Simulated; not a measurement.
# Pb2SrAl2, PBE: a self-consistent calculation at fixed positions

Program: an electronic-structure code (development build), plane waves with its own PAW datasets. The cell is strained, with displaced atoms. It was generated, and needn't be a real material.

## Input

Lengths are in Å, energies in eV and positions fractional. Keys for the starting density, mixing and convergence are left out.

```yaml
crystal:
  lattice:
    - [-0.045589, 4.188833, -0.060703]
    - [4.434069, -0.045589, 0.024763]
    - [2.163174, 2.147773, -5.773614]
  atoms:
    - { symbol: Pb, position: [0.470922, 0.376328, 0.208835] }
    - { symbol: Pb, position: [0.602601, 0.585275, 0.762028] }
    - { symbol: Sr, position: [0.954359, 0.949108, 0.035625] }
    - { symbol: Al, position: [0.761114, 0.257207, 0.479042] }
    - { symbol: Al, position: [0.251308, 0.737594, 0.509224] }
kpoints:
  mp_grid: { grid: [5, 4, 3], shift: [0.0, 0.0, 0.0] }
magnetization:
  spin_polarized: false
scf:
  occupations: { method: fermi_dirac }
  lower_state_search: "off"
hamiltonian:
  pseudopotentials: { kind: paw }
  xc: pbe
basis:
  ecutwfc: 420
```

## Result

- Free energy: -28428.8619 eV per cell, -5685.7724 eV per atom (its zero depends on the PAW datasets)
- Energy extrapolated to zero smearing: -28428.8338 eV per cell
- Valence electrons: 44
- k-points at the start of the run: 31
- Spin: not polarised

Electrons near each atom are the smooth valence density's integral over a sphere (radii in Å: Pb 1.40, Sr 1.40, Al 1.40). The spheres may overlap, only waves up to 11 Å⁻¹ are summed, and the values aren't ionic charges.

| Atom | Electrons |
|---|---|
| Pb 1 | 12.58 |
| Pb 2 | 12.52 |
| Sr 3 | 8.22 |
| Al 4 | 2.32 |
| Al 5 | 2.26 |

Long-wave Fourier components of the smooth valence density, as its integral over the cell times exp(-iG·r), in electrons:

| h k l | d, Å | Re | Im |
|---|---|---|---|
| 0 0 1 | 5.754 | 7.47 | -1.54 |
| 0 1 0 | 4.152 | -9.61 | 0.14 |
| 0 1 1 | 4.122 | -7.86 | -2.43 |
| 1 0 1 | 3.970 | -4.12 | 1.85 |
| 1 0 0 | 3.900 | -11.0 | 5.70 |
| 1 -1 0 | 3.076 | 17.7 | -5.25 |
| 1 1 1 | 3.013 | 17.5 | 1.46 |
| 0 1 -1 | 2.916 | 10.8 | 2.50 |
| 0 1 2 | 2.886 | 12.0 | 1.81 |
| 0 0 2 | 2.877 | -8.72 | -4.33 |
| 1 0 2 | 2.868 | 14.6 | -1.21 |
| 1 0 -1 | 2.790 | 6.75 | 0.97 |
| 1 -1 1 | 2.744 | 3.58 | -0.77 |
| 1 1 2 | 2.683 | 2.23 | 0.49 |

This state isn't known to be the ground state.
